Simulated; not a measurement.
# Co2Ti2N6, PBE: a self-consistent calculation at fixed positions

Program: an electronic-structure code (development build), plane waves with its own PAW datasets. The cell is a known structure type with other elements put in, at an estimated volume. It was generated, and needn't be a real material.

## Input

Lengths are in Å, energies in eV and positions fractional. Keys for the starting density, mixing and convergence are left out.

```yaml
crystal:
  lattice:
    - [2.340563, -1.630979, -4.176583]
    - [0.0, 2.852766, -4.176583]
    - [3.12441, 1.630979, 4.176583]
  atoms:
    - { symbol: Co, position: [0.353, 0.353, 0.059] }
    - { symbol: Co, position: [0.647, 0.647, 0.941] }
    - { symbol: Ti, position: [0.142, 0.142, 0.426] }
    - { symbol: Ti, position: [0.858, 0.858, 0.574] }
    - { symbol: "N", position: [0.555, 0.945, 0.75] }
    - { symbol: "N", position: [0.25, 0.555, 0.75] }
    - { symbol: "N", position: [0.945, 0.25, 0.75] }
    - { symbol: "N", position: [0.445, 0.055, 0.25] }
    - { symbol: "N", position: [0.75, 0.445, 0.25] }
    - { symbol: "N", position: [0.055, 0.75, 0.25] }
kpoints:
  mp_grid: { grid: [4, 4, 4], shift: [0.0, 0.0, 0.0] }
magnetization:
  spin_polarized: false
scf:
  occupations: { method: gaussian, width: 0.0109 }
  lower_state_search: "off"
hamiltonian:
  pseudopotentials: { kind: paw }
  xc: pbe
basis:
  ecutwfc: 420
```

## Result

- Free energy: -17555.1334 eV per cell, -1755.5133 eV per atom (its zero depends on the PAW datasets)
- Energy extrapolated to zero smearing: -17555.1333 eV per cell
- Valence electrons: 88
- k-points at the start of the run: 14
- Spin: not polarised

Electrons near each atom are the smooth valence density's integral over a sphere (radii in Å: Co 1.39, Ti 1.40, N 1.02). The spheres may overlap, only waves up to 11 Å⁻¹ are summed, and the values aren't ionic charges.

| Atom | Electrons |
|---|---|
| Co 1 | 17.15 |
| Co 2 | 17.15 |
| Ti 3 | 11.81 |
| Ti 4 | 11.81 |
| N 5 | 4.79 |
| N 6 | 4.79 |
| N 7 | 4.79 |
| N 8 | 4.79 |
| N 9 | 4.79 |
| N 10 | 4.79 |

Long-wave Fourier components of the smooth valence density, as its integral over the cell times exp(-iG·r), in electrons:

| h k l | d, Å | Re | Im |
|---|---|---|---|
| 0 0 1 | 4.619 | 10.5 | 0.00 |
| 1 1 -1 | 4.177 | -5.96 | 0.00 |
| 0 1 0 | 4.177 | -5.96 | 0.00 |
| 1 0 0 | 4.177 | -5.96 | 0.00 |
| 1 1 0 | 3.703 | -13.4 | 0.00 |
| 0 1 -1 | 3.703 | -13.4 | 0.00 |
| 1 0 -1 | 3.703 | -13.4 | 0.00 |
| 1 1 -2 | 2.717 | -30.2 | 0.00 |
| 0 1 1 | 2.717 | -30.2 | 0.00 |
| 1 0 1 | 2.717 | -30.2 | 0.00 |
| 1 2 -1 | 2.529 | 26.8 | 0.00 |
| 1 -1 0 | 2.529 | 26.8 | 0.00 |
| 2 1 -1 | 2.529 | 26.8 | 0.00 |
| 0 1 -2 | 2.342 | -0.86 | 0.00 |

This state isn't known to be the ground state.
